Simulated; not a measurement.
# YRu2Ge2, r2SCAN with spin-orbit coupling: a self-consistent calculation at fixed positions

Program: an electronic-structure code (development build), plane waves with its own PAW datasets. The cell is strained, with displaced atoms. It was generated, and needn't be a real material.

## Input

Lengths are in Å, energies in eV and positions fractional. Keys for the starting density, mixing and convergence are left out.

```yaml
crystal:
  lattice:
    - [0.001874, 4.19983, 0.019199]
    - [4.290536, 0.001874, -0.008978]
    - [2.156657, 2.078502, -4.936332]
  atoms:
    - { symbol: "Y", position: [0.013794, 0.994583, 0.01447] }
    - { symbol: Ru, position: [0.733657, 0.253018, 0.509087], spin: 2, spin_axis: [0.37351, 0.35998, -0.85493] }
    - { symbol: Ru, position: [0.25556, 0.757689, 0.509585], spin: 2, spin_axis: [0.37351, 0.35998, -0.85493] }
    - { symbol: Ge, position: [0.365262, 0.374767, 0.273295] }
    - { symbol: Ge, position: [0.615102, 0.585817, 0.763489] }
kpoints:
  mp_grid: { grid: [5, 5, 4], shift: [0.0, 0.5, 0.5] }
magnetization:
  noncollinear: true
  spin_orbit: true
scf:
  occupations: { method: fermi_dirac }
hamiltonian:
  pseudopotentials: { kind: paw_fr }
  xc: r2scan
basis:
  ecutwfc: 500
```

## Result

- Free energy: -24227.1401 eV per cell, -4845.4280 eV per atom (its zero depends on the PAW datasets)
- Energy extrapolated to zero smearing: -24227.0966 eV per cell
- Valence electrons: 71
- k-points at the start of the run: 100
- Spin: spinor wavefunctions, with every site's spin moment under 0.01 μB

Electrons near each atom are the smooth valence density's integral over a sphere (radii in Å: Y 1.40, Ru 1.40, Ge 1.40). The spheres may overlap, only waves up to 11 Å⁻¹ are summed, and the values aren't ionic charges.

| Atom | Electrons |
|---|---|
| Y 1 | 8.73 |
| Ru 2 | 15.41 |
| Ru 3 | 15.38 |
| Ge 4 | 13.58 |
| Ge 5 | 13.50 |

Long-wave Fourier components of the smooth valence density, as its integral over the cell times exp(-iG·r), in electrons:

| h k l | d, Å | Re | Im |
|---|---|---|---|
| 0 0 1 | 4.941 | -19.2 | 0.91 |
| 0 1 1 | 3.942 | -6.68 | -0.46 |
| 0 1 0 | 3.930 | -10.2 | -1.93 |
| 1 0 0 | 3.878 | -10.5 | -1.60 |
| 1 0 1 | 3.853 | -6.78 | -0.43 |
| 1 1 1 | 3.003 | 4.95 | 1.74 |
| 1 -1 0 | 3.000 | 5.03 | -3.17 |
| 0 1 2 | 2.618 | 19.2 | -2.27 |
| 0 1 -1 | 2.608 | 15.1 | 3.22 |
| 1 0 -1 | 2.603 | 18.2 | 2.40 |
| 1 0 2 | 2.581 | 16.0 | -3.26 |
| 1 -1 -1 | 2.575 | 18.0 | 1.82 |
| 1 1 0 | 2.570 | 22.8 | 0.17 |
| 1 1 2 | 2.562 | 17.1 | -2.77 |

This state isn't known to be the ground state.
